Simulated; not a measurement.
# P4Si2Mg2, PBE: a self-consistent calculation at fixed positions

Program: an electronic-structure code (development build), plane waves with its own PAW datasets. The cell matches entry 1568223 of the Crystallography Open Database, at 0.978 times its volume per atom.

## Input

Lengths are in Å, energies in eV and positions fractional. Keys for the starting density, mixing and convergence are left out.

```yaml
crystal:
  lattice:
    - [0.0, 5.673912, 0.0]
    - [5.673912, 0.0, 0.0]
    - [2.836956, 2.836956, -5.000261]
  atoms:
    - { symbol: P, position: [0.6679, 0.125, 0.25] }
    - { symbol: P, position: [0.875, 0.9179, 0.75] }
    - { symbol: P, position: [0.0821, 0.625, 0.25] }
    - { symbol: P, position: [0.375, 0.3321, 0.75] }
    - { symbol: Si, position: [0.0, 0.0, 0.0] }
    - { symbol: Si, position: [0.75, 0.25, 0.5] }
    - { symbol: Mg, position: [0.25, 0.75, 0.5] }
    - { symbol: Mg, position: [0.5, 0.5, 0.0] }
kpoints:
  mp_grid: { grid: [4, 4, 4], shift: [0.0, 0.0, 0.0] }
magnetization:
  spin_polarized: false
scf:
  occupations: { method: fermi_dirac }
  lower_state_search: "off"
hamiltonian:
  pseudopotentials: { kind: paw }
  xc: pbe
basis:
  ecutwfc: 420
```

## Result

- Free energy: -8145.3777 eV per cell, -1018.1722 eV per atom (its zero depends on the PAW datasets)
- Energy extrapolated to zero smearing: -8145.3776 eV per cell
- Valence electrons: 48
- k-points at the start of the run: 13
- Spin: not polarised

Electrons near each atom are the smooth valence density's integral over a sphere (radii in Å: P 1.39, Si 1.40, Mg 1.40). The spheres may overlap, only waves up to 11 Å⁻¹ are summed, and the values aren't ionic charges.

| Atom | Electrons |
|---|---|
| P 1 | 4.81 |
| P 2 | 4.81 |
| P 3 | 4.81 |
| P 4 | 4.81 |
| Si 5 | 3.81 |
| Si 6 | 3.81 |
| Mg 7 | 9.10 |
| Mg 8 | 9.10 |

Long-wave Fourier components of the smooth valence density, as its integral over the cell times exp(-iG·r), in electrons:

| h k l | d, Å | Re | Im |
|---|---|---|---|
| 0 1 0 | 4.935 | -4.73 | 4.73 |
| 0 1 1 | 4.935 | -4.73 | -4.73 |
| 1 0 0 | 4.935 | -4.73 | -4.73 |
| 1 0 1 | 4.935 | -4.73 | 4.73 |
| 1 1 0 | 3.129 | 16.7 | 7.87 |
| 1 1 2 | 3.129 | 16.7 | -7.87 |
| 1 -1 1 | 3.129 | 16.7 | 7.87 |
| 1 -1 -1 | 3.129 | 16.7 | -7.87 |
| 0 1 2 | 2.874 | -6.78 | 6.78 |
| 0 1 -1 | 2.874 | -6.78 | -6.78 |
| 1 0 2 | 2.874 | -6.78 | -6.78 |
| 1 0 -1 | 2.874 | -6.78 | 6.78 |
| 0 2 1 | 2.837 | 9.56 | 0.00 |
| 2 0 1 | 2.837 | 9.56 | 0.00 |

This state isn't known to be the ground state.
